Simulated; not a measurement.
# PbF3Rb, r2SCAN: a self-consistent calculation at fixed positions

Program: an electronic-structure code (development build), plane waves with its own PAW datasets. The cell is a known structure type with other elements put in, at an estimated volume. It was generated, and needn't be a real material.

## Input

Lengths are in Å, energies in eV and positions fractional. Keys for the starting density, mixing and convergence are left out.

```yaml
crystal:
  lattice:
    - [4.781187, 0.0, 0.0]
    - [0.0, 4.781187, 0.0]
    - [0.0, 0.0, 4.781187]
  atoms:
    - { symbol: Pb, position: [0.0, 0.0, 0.0] }
    - { symbol: F, position: [0.5, 0.0, 0.0] }
    - { symbol: F, position: [0.0, 0.5, 0.0] }
    - { symbol: F, position: [0.0, 0.0, 0.5] }
    - { symbol: Rb, position: [0.5, 0.5, 0.5] }
kpoints:
  mp_grid: { grid: [4, 4, 4], shift: [0.0, 0.0, 0.0] }
magnetization:
  spin_polarized: false
scf:
  occupations: { method: fermi_dirac }
  lower_state_search: "off"
hamiltonian:
  pseudopotentials: { kind: paw }
  xc: r2scan
basis:
  ecutwfc: 500
```

## Result

- Free energy: -17632.6035 eV per cell, -3526.5207 eV per atom (its zero depends on the PAW datasets)
- Energy extrapolated to zero smearing: -17632.6035 eV per cell
- Valence electrons: 44
- k-points at the start of the run: 10
- Spin: not polarised

Electrons near each atom are the smooth valence density's integral over a sphere (radii in Å: Pb 1.40, F 0.96, Rb 1.40). The spheres may overlap, only waves up to 11 Å⁻¹ are summed, and the values aren't ionic charges.

| Atom | Electrons |
|---|---|
| Pb 1 | 11.84 |
| F 2 | 6.71 |
| F 3 | 6.71 |
| F 4 | 6.71 |
| Rb 5 | 7.42 |

Long-wave Fourier components of the smooth valence density, as its integral over the cell times exp(-iG·r), in electrons:

| h k l | d, Å | Re | Im |
|---|---|---|---|
| 0 0 1 | 4.781 | 10.7 | 0.00 |
| 0 1 0 | 4.781 | 10.7 | 0.00 |
| 1 0 0 | 4.781 | 10.7 | 0.00 |
| 0 1 1 | 3.381 | 7.22 | 0.00 |
| 0 1 -1 | 3.381 | 7.22 | 0.00 |
| 1 0 1 | 3.381 | 7.22 | 0.00 |
| 1 0 -1 | 3.381 | 7.22 | 0.00 |
| 1 1 0 | 3.381 | 7.22 | 0.00 |
| 1 -1 0 | 3.381 | 7.22 | 0.00 |
| 1 1 1 | 2.760 | -12.7 | 0.00 |
| 1 1 -1 | 2.760 | -12.7 | 0.00 |
| 1 -1 1 | 2.760 | -12.7 | 0.00 |
| 1 -1 -1 | 2.760 | -12.7 | 0.00 |
| 0 0 2 | 2.391 | 23.0 | 0.00 |

This state isn't known to be the ground state.
